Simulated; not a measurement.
# ReO3Tl, r2SCAN: a self-consistent calculation at fixed positions

Program: an electronic-structure code (development build), plane waves with its own PAW datasets. The cell is a known structure type with other elements put in, at an estimated volume. It was generated, and needn't be a real material.

## Input

Lengths are in Å, energies in eV and positions fractional. Keys for the starting density, mixing and convergence are left out.

```yaml
crystal:
  lattice:
    - [3.8683775, 0.0, 0.0]
    - [0.0, 3.8683775, 0.0]
    - [0.0, 0.0, 3.8683775]
  atoms:
    - { symbol: Re, position: [0.0, 0.0, 0.0], spin: 2.0 }
    - { symbol: O, position: [0.5, 0.0, 0.0] }
    - { symbol: O, position: [0.0, 0.5, 0.0] }
    - { symbol: O, position: [0.0, 0.0, 0.5] }
    - { symbol: Tl, position: [0.5, 0.5, 0.5] }
kpoints:
  mp_grid: { grid: [5, 5, 5], shift: [0.0, 0.0, 0.0] }
magnetization:
  spin_polarized: true
scf:
  occupations: { method: fermi_dirac }
hamiltonian:
  pseudopotentials: { kind: paw }
  xc: r2scan
basis:
  ecutwfc: 500
```

## Result

- Free energy: -24043.8143 eV per cell, -4808.7629 eV per atom (its zero depends on the PAW datasets)
- Energy extrapolated to zero smearing: -24043.7981 eV per cell
- Valence electrons: 46
- k-points at the start of the run: 10
- Spin: collinear, with every site's spin moment under 0.01 μB

Electrons near each atom are the smooth valence density's integral over a sphere (radii in Å: Re 1.40, O 0.95, Tl 1.40). The spheres may overlap, only waves up to 11 Å⁻¹ are summed, and the values aren't ionic charges.

| Atom | Electrons |
|---|---|
| Re 1 | 14.58 |
| O 2 | 5.82 |
| O 3 | 5.82 |
| O 4 | 5.82 |
| Tl 5 | 11.33 |

Long-wave Fourier components of the smooth valence density, as its integral over the cell times exp(-iG·r), in electrons:

| h k l | d, Å | Re | Im |
|---|---|---|---|
| 0 0 1 | 3.868 | 6.34 | 0.00 |
| 0 1 0 | 3.868 | 6.34 | 0.00 |
| 1 0 0 | 3.868 | 6.34 | 0.00 |
| 0 1 1 | 2.735 | 9.35 | 0.00 |
| 0 1 -1 | 2.735 | 9.35 | 0.00 |
| 1 0 1 | 2.735 | 9.35 | 0.00 |
| 1 0 -1 | 2.735 | 9.35 | 0.00 |
| 1 1 0 | 2.735 | 9.35 | 0.00 |
| 1 -1 0 | 2.735 | 9.35 | 0.00 |
| 1 1 1 | 2.233 | -9.61 | 0.00 |
| 1 1 -1 | 2.233 | -9.61 | 0.00 |
| 1 -1 1 | 2.233 | -9.61 | 0.00 |
| 1 -1 -1 | 2.233 | -9.61 | 0.00 |
| 0 0 2 | 1.934 | 16.6 | 0.00 |

This state isn't known to be the ground state.
